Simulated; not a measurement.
# GdCuFe3, PBE: a self-consistent calculation at fixed positions

Program: an electronic-structure code (development build), plane waves with its own PAW datasets. The cell is a known structure type with other elements put in, at an estimated volume. It was generated, and needn't be a real material.

## Input

Lengths are in Å, energies in eV and positions fractional. Keys for the starting density, mixing and convergence are left out.

```yaml
crystal:
  lattice:
    - [0.0, 3.86279437, 0.0]
    - [3.86279437, 0.0, 0.0]
    - [1.93139718, 1.93139718, -4.93877759]
  atoms:
    - { symbol: Gd, position: [0.11609, 0.11609, 0.76782] }
    - { symbol: Cu, position: [0.5141, 0.5141, 0.9718] }
    - { symbol: Fe, position: [0.86627, 0.36627, 0.26746] }
    - { symbol: Fe, position: [0.36627, 0.86627, 0.26746] }
    - { symbol: Fe, position: [0.7359, 0.7359, 0.5282] }
kpoints:
  mp_grid: { grid: [5, 5, 4], shift: [0.0, 0.0, 0.5] }
magnetization:
  spin_polarized: true
scf:
  occupations: { method: fermi_dirac }
hamiltonian:
  pseudopotentials: { kind: paw }
  xc: pbe
basis:
  ecutwfc: 420
```

## Result

- Free energy: -29398.2739 eV per cell, -5879.6548 eV per atom (its zero depends on the PAW datasets)
- Energy extrapolated to zero smearing: -29398.1943 eV per cell
- Valence electrons: 85
- k-points at the start of the run: 30
- Spin: collinear
- Total spin moment of the cell: about -0.6 μB

Electrons near each atom are the smooth valence density's integral over a sphere (radii in Å: Gd 1.40, Cu 1.40, Fe 1.40). The spheres may overlap, only waves up to 11 Å⁻¹ are summed, and the values aren't ionic charges. The spin moments are the program's own, from other spheres that don't overlap.

| Atom | Electrons | Spin moment, μB |
|---|---|---|
| Gd 1 | 15.81 | -7.08 |
| Cu 2 | 19.10 | 0.18 |
| Fe 3 | 15.80 | 2.34 |
| Fe 4 | 15.80 | 2.34 |
| Fe 5 | 16.18 | 1.92 |

Long-wave Fourier components of the smooth valence density, as its integral over the cell times exp(-iG·r), in electrons:

| h k l | d, Å | Re | Im |
|---|---|---|---|
| 0 0 1 | 4.939 | 1.52 | -8.11 |
| 0 1 0 | 3.598 | -7.75 | 5.93 |
| 0 1 1 | 3.598 | -7.75 | -5.93 |
| 1 0 0 | 3.598 | -7.75 | 5.93 |
| 1 0 1 | 3.598 | -7.75 | -5.93 |
| 1 1 1 | 2.731 | 12.7 | 0.00 |
| 1 -1 0 | 2.731 | 12.7 | 0.00 |
| 0 1 2 | 2.506 | -15.2 | 13.4 |
| 0 1 -1 | 2.506 | -15.2 | -13.4 |
| 1 0 2 | 2.506 | -15.2 | 13.4 |
| 1 0 -1 | 2.506 | -15.2 | -13.4 |
| 0 0 2 | 2.469 | -6.23 | 7.41 |
| 1 -1 1 | 2.390 | 6.08 | 31.6 |
| 1 -1 -1 | 2.390 | 6.08 | -31.6 |

This state isn't known to be the ground state.
